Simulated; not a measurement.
# B4Tm2, PBE: a self-consistent calculation at fixed positions

Program: an electronic-structure code (development build), plane waves with its own PAW datasets. The cell is strained, with displaced atoms. It was generated, and needn't be a real material.

## Input

Lengths are in Å, energies in eV and positions fractional. Keys for the starting density, mixing and convergence are left out.

```yaml
crystal:
  lattice:
    - [1.661162, 2.859877, -3.814703]
    - [-1.658486, 2.870223, 0.008951]
    - [1.644117, 2.873818, 3.817789]
  atoms:
    - { symbol: B, position: [0.403361, 0.342463, 0.941812] }
    - { symbol: B, position: [0.887291, 0.310995, 0.40041] }
    - { symbol: B, position: [0.062435, 0.709075, 0.561954] }
    - { symbol: B, position: [0.577883, 0.676687, 0.07135] }
    - { symbol: Tm, position: [0.996874, 0.025362, 0.00912] }
    - { symbol: Tm, position: [0.480159, 0.042901, 0.489282] }
kpoints:
  mp_grid: { grid: [4, 6, 4], shift: [0.5, 0.5, 0.5] }
magnetization:
  spin_polarized: true
scf:
  occupations: { method: fermi_dirac, width: 0.0477 }
hamiltonian:
  pseudopotentials: { kind: paw }
  xc: pbe
basis:
  ecutwfc: 420
```

## Result

- Free energy: -26448.9221 eV per cell, -4408.1537 eV per atom (its zero depends on the PAW datasets)
- Energy extrapolated to zero smearing: -26448.8617 eV per cell
- Valence electrons: 58
- k-points at the start of the run: 48
- Spin: collinear
- Total spin moment of the cell: about 3.1 μB

Electrons near each atom are the smooth valence density's integral over a sphere (radii in Å: B 1.15, Tm 1.40). The spheres may overlap, only waves up to 11 Å⁻¹ are summed, and the values aren't ionic charges. The spin moments are the program's own, from other spheres that don't overlap.

| Atom | Electrons | Spin moment, μB |
|---|---|---|
| B 1 | 2.88 | 0.01 |
| B 2 | 3.03 | 0.00 |
| B 3 | 2.87 | 0.01 |
| B 4 | 2.98 | 0.01 |
| Tm 5 | 21.05 | 1.57 |
| Tm 6 | 21.04 | 1.57 |

Long-wave Fourier components of the smooth valence density, as its integral over the cell times exp(-iG·r), in electrons:

| h k l | d, Å | Re | Im |
|---|---|---|---|
| 1 0 0 | 4.587 | 0.11 | -1.63 |
| 0 0 1 | 4.578 | 0.24 | -3.03 |
| 1 0 -1 | 3.816 | 27.9 | 1.86 |
| 0 1 1 | 3.046 | -0.99 | -0.20 |
| 1 1 0 | 3.034 | 0.62 | 0.13 |
| 0 1 0 | 2.870 | 27.7 | -6.39 |
| 1 1 1 | 2.869 | 27.3 | -4.54 |
| 1 0 1 | 2.865 | 27.5 | 1.95 |
| 2 0 -1 | 2.327 | 0.07 | -1.20 |
| 1 0 -2 | 2.324 | -0.21 | 1.50 |
| 1 -1 -1 | 2.300 | 26.6 | 7.45 |
| 0 1 2 | 2.297 | 26.9 | -5.14 |
| 2 0 0 | 2.293 | 27.0 | 4.04 |
| 0 0 2 | 2.289 | 27.7 | 0.37 |

This state isn't known to be the ground state. An open f shell has many self-consistent states, and a run often ends in a higher one.
